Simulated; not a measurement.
# S6PdTa2, PBE: a self-consistent calculation at fixed positions

Program: an electronic-structure code (development build), plane waves with its own PAW datasets. The cell matches entry 4344384 of the Crystallography Open Database, at 1.006 times its volume per atom.

## Input

Lengths are in Å, energies in eV and positions fractional. Keys for the starting density, mixing and convergence are left out.

```yaml
crystal:
  lattice:
    - [0.0, 3.278069, 0.0]
    - [5.904431, -1.639034, 0.0]
    - [-1.575537, 1.639034, -9.002817]
  atoms:
    - { symbol: S, position: [0.01129, 0.78154, 0.75896] }
    - { symbol: S, position: [0.98871, 0.21846, 0.24104] }
    - { symbol: Pd, position: [0.0, 0.0, 0.0], spin: 1.0 }
    - { symbol: S, position: [0.78096, 0.68914, 0.12722] }
    - { symbol: S, position: [0.21904, 0.31086, 0.87278] }
    - { symbol: Ta, position: [0.31514, 0.92395, 0.29367] }
    - { symbol: Ta, position: [0.68486, 0.07605, 0.70633] }
    - { symbol: S, position: [0.34127, 0.22245, 0.53991] }
    - { symbol: S, position: [0.65873, 0.77755, 0.46009] }
kpoints:
  mp_grid: { grid: [6, 3, 2], shift: [0.0, 0.5, 0.0] }
magnetization:
  spin_polarized: true
scf:
  occupations: { method: fermi_dirac }
hamiltonian:
  pseudopotentials: { kind: paw }
  xc: pbe
basis:
  ecutwfc: 420
```

## Result

- Free energy: -32257.3014 eV per cell, -3584.1446 eV per atom (its zero depends on the PAW datasets)
- Energy extrapolated to zero smearing: -32257.2768 eV per cell
- Valence electrons: 80
- k-points at the start of the run: 20
- Spin: collinear, with every site's spin moment under 0.01 μB

Electrons near each atom are the smooth valence density's integral over a sphere (radii in Å: S 1.32, Pd 1.40, Ta 1.40). The spheres may overlap, only waves up to 11 Å⁻¹ are summed, and the values aren't ionic charges.

| Atom | Electrons |
|---|---|
| S 1 | 5.42 |
| S 2 | 5.42 |
| Pd 3 | 17.51 |
| S 4 | 5.44 |
| S 5 | 5.44 |
| Ta 6 | 11.27 |
| Ta 7 | 11.27 |
| S 8 | 5.43 |
| S 9 | 5.43 |

Long-wave Fourier components of the smooth valence density, as its integral over the cell times exp(-iG·r), in electrons:

| h k l | d, Å | Re | Im |
|---|---|---|---|
| 0 0 1 | 9.003 | 8.24 | 0.00 |
| 0 1 0 | 5.816 | 34.4 | 0.00 |
| 0 1 -1 | 5.321 | -1.54 | 0.00 |
| 0 1 1 | 4.542 | 14.3 | 0.00 |
| 0 0 2 | 4.501 | -2.29 | 0.00 |
| 0 1 -2 | 3.900 | 2.28 | 0.00 |
| 0 1 2 | 3.295 | -0.12 | 0.00 |
| 1 0 0 | 3.133 | 10.1 | 0.00 |
| 1 -1 1 | 3.133 | 10.1 | 0.00 |
| 1 0 1 | 3.083 | 10.8 | 0.00 |
| 1 -1 0 | 3.083 | 10.8 | 0.00 |
| 0 0 3 | 3.001 | 12.6 | 0.00 |
| 0 2 -1 | 2.918 | 5.06 | 0.00 |
| 0 2 0 | 2.908 | 5.89 | 0.00 |

This state isn't known to be the ground state.
